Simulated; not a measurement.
# Os3Tb3Ga9, PBE: a self-consistent calculation at fixed positions

Program: an electronic-structure code (development build), plane waves with its own PAW datasets. The cell is disordered. It was generated, and needn't be a real material.

## Input

Lengths are in Å, energies in eV and positions fractional. Keys for the starting density, mixing and convergence are left out.

```yaml
crystal:
  lattice:
    - [6.982898, -0.095096, 1.532725]
    - [-0.128748, 5.77048, 0.218055]
    - [0.752768, 0.322156, 7.524552]
  atoms:
    - { symbol: Os, position: [0.492917, 0.83065, 0.777755] }
    - { symbol: Os, position: [0.286985, 0.474593, 0.485634] }
    - { symbol: Os, position: [0.122985, 0.647788, 0.816874] }
    - { symbol: Tb, position: [0.975061, 0.095655, 0.682434] }
    - { symbol: Tb, position: [0.685632, 0.355997, 0.232542] }
    - { symbol: Tb, position: [0.736927, 0.840466, 0.39947] }
    - { symbol: Ga, position: [0.436013, 0.672265, 0.116877] }
    - { symbol: Ga, position: [0.044962, 0.198792, 0.289267] }
    - { symbol: Ga, position: [0.283972, 0.375881, 0.005464] }
    - { symbol: Ga, position: [0.787356, 0.792995, 0.010172] }
    - { symbol: Ga, position: [0.184084, 0.998696, 0.978989] }
    - { symbol: Ga, position: [0.481234, 0.290564, 0.699142] }
    - { symbol: Ga, position: [0.256992, 0.901736, 0.364538] }
    - { symbol: Ga, position: [0.513204, 0.08057, 0.031186] }
    - { symbol: Ga, position: [0.075165, 0.645736, 0.178963] }
kpoints:
  mp_grid: { grid: [3, 3, 3], shift: [0.5, 0.5, 0.0] }
magnetization:
  spin_polarized: false
scf:
  occupations: { method: fermi_dirac }
  lower_state_search: "off"
hamiltonian:
  pseudopotentials: { kind: paw }
  xc: pbe
basis:
  ecutwfc: 420
```

## Result

- Free energy: -98011.6430 eV per cell, -6534.1095 eV per atom (its zero depends on the PAW datasets)
- Energy extrapolated to zero smearing: -98010.3981 eV per cell
- Valence electrons: 222
- k-points at the start of the run: 14
- Spin: not polarised

Electrons near each atom are the smooth valence density's integral over a sphere (radii in Å: Os 1.40, Tb 1.40, Ga 1.40). The spheres may overlap, only waves up to 11 Å⁻¹ are summed, and the values aren't ionic charges.

| Atom | Electrons |
|---|---|
| Os 1 | 14.83 |
| Os 2 | 14.66 |
| Os 3 | 14.80 |
| Tb 4 | 16.88 |
| Tb 5 | 17.01 |
| Tb 6 | 17.00 |
| Ga 7 | 12.64 |
| Ga 8 | 12.32 |
| Ga 9 | 12.73 |
| Ga 10 | 12.28 |
| Ga 11 | 12.53 |
| Ga 12 | 12.02 |
| Ga 13 | 12.20 |
| Ga 14 | 12.49 |
| Ga 15 | 12.48 |

Long-wave Fourier components of the smooth valence density, as its integral over the cell times exp(-iG·r), in electrons:

| h k l | d, Å | Re | Im |
|---|---|---|---|
| 0 0 1 | 7.167 | 22.3 | -15.6 |
| 1 0 0 | 6.788 | -6.75 | -26.1 |
| 1 0 1 | 5.944 | 3.66 | -12.8 |
| 0 1 0 | 5.750 | 11.3 | 13.9 |
| 0 1 1 | 4.698 | 2.15 | 22.9 |
| 1 -1 0 | 4.509 | 10.5 | 14.4 |
| 1 0 -1 | 4.302 | -21.2 | -5.36 |
| 0 1 -1 | 4.299 | -1.48 | -1.96 |
| 1 1 0 | 4.276 | 5.68 | 15.0 |
| 1 1 1 | 4.192 | -25.3 | 0.33 |
| 1 -1 1 | 4.076 | -20.4 | -13.0 |
| 1 0 2 | 3.680 | -7.84 | -6.40 |
| 1 -1 -1 | 3.601 | -3.64 | -20.8 |
| 0 0 2 | 3.584 | -8.94 | 1.14 |

This state isn't known to be the ground state.
